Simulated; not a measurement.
# RbLuCs2P6, PBE: a self-consistent calculation at fixed positions

Program: an electronic-structure code (development build), plane waves with its own PAW datasets. The cell is a known structure type with other elements put in, at an estimated volume. It was generated, and needn't be a real material.

## Input

Lengths are in Å, energies in eV and positions fractional. Keys for the starting density, mixing and convergence are left out.

```yaml
crystal:
  lattice:
    - [0.0, 5.03342, 5.03342]
    - [5.03342, 0.0, 5.03342]
    - [5.03342, 5.03342, 0.0]
  atoms:
    - { symbol: Rb, position: [0.5, 0.5, 0.5] }
    - { symbol: Lu, position: [0.0, 0.0, 0.0] }
    - { symbol: Cs, position: [0.25, 0.25, 0.25] }
    - { symbol: Cs, position: [0.75, 0.75, 0.75] }
    - { symbol: P, position: [0.7762, 0.2238, 0.2238] }
    - { symbol: P, position: [0.2238, 0.7762, 0.2238] }
    - { symbol: P, position: [0.2238, 0.7762, 0.7762] }
    - { symbol: P, position: [0.7762, 0.2238, 0.7762] }
    - { symbol: P, position: [0.2238, 0.2238, 0.7762] }
    - { symbol: P, position: [0.7762, 0.7762, 0.2238] }
kpoints:
  mp_grid: { grid: [3, 3, 3], shift: [0.0, 0.0, 0.0] }
magnetization:
  spin_polarized: false
scf:
  occupations: { method: fermi_dirac }
  lower_state_search: "off"
hamiltonian:
  pseudopotentials: { kind: paw }
  xc: pbe
basis:
  ecutwfc: 420
```

## Result

- Free energy: -33866.7002 eV per cell, -3386.6700 eV per atom (its zero depends on the PAW datasets)
- Energy extrapolated to zero smearing: -33866.6183 eV per cell
- Valence electrons: 82
- k-points at the start of the run: 4
- Spin: not polarised

Electrons near each atom are the smooth valence density's integral over a sphere (radii in Å: Rb 1.40, Lu 1.40, Cs 1.40, P 1.39). The spheres may overlap, only waves up to 11 Å⁻¹ are summed, and the values aren't ionic charges.

| Atom | Electrons |
|---|---|
| Rb 1 | 7.74 |
| Lu 2 | 24.52 |
| Cs 3 | 6.72 |
| Cs 4 | 6.72 |
| P 5 | 4.38 |
| P 6 | 4.38 |
| P 7 | 4.38 |
| P 8 | 4.38 |
| P 9 | 4.38 |
| P 10 | 4.38 |

Long-wave Fourier components of the smooth valence density, as its integral over the cell times exp(-iG·r), in electrons:

| h k l | d, Å | Re | Im |
|---|---|---|---|
| 0 0 1 | 5.812 | 19.0 | 0.00 |
| 0 1 0 | 5.812 | 19.0 | 0.00 |
| 1 0 0 | 5.812 | 19.0 | 0.00 |
| 1 1 1 | 5.812 | 19.0 | 0.00 |
| 0 1 1 | 5.033 | 23.7 | 0.00 |
| 1 0 1 | 5.033 | 23.7 | 0.00 |
| 1 1 0 | 5.033 | 23.7 | 0.00 |
| 0 1 -1 | 3.559 | 27.8 | 0.00 |
| 1 0 -1 | 3.559 | 27.8 | 0.00 |
| 1 1 2 | 3.559 | 27.8 | 0.00 |
| 1 -1 0 | 3.559 | 27.8 | 0.00 |
| 1 2 1 | 3.559 | 27.8 | 0.00 |
| 2 1 1 | 3.559 | 27.8 | 0.00 |
| 0 1 2 | 3.035 | 12.6 | 0.00 |

This state isn't known to be the ground state.
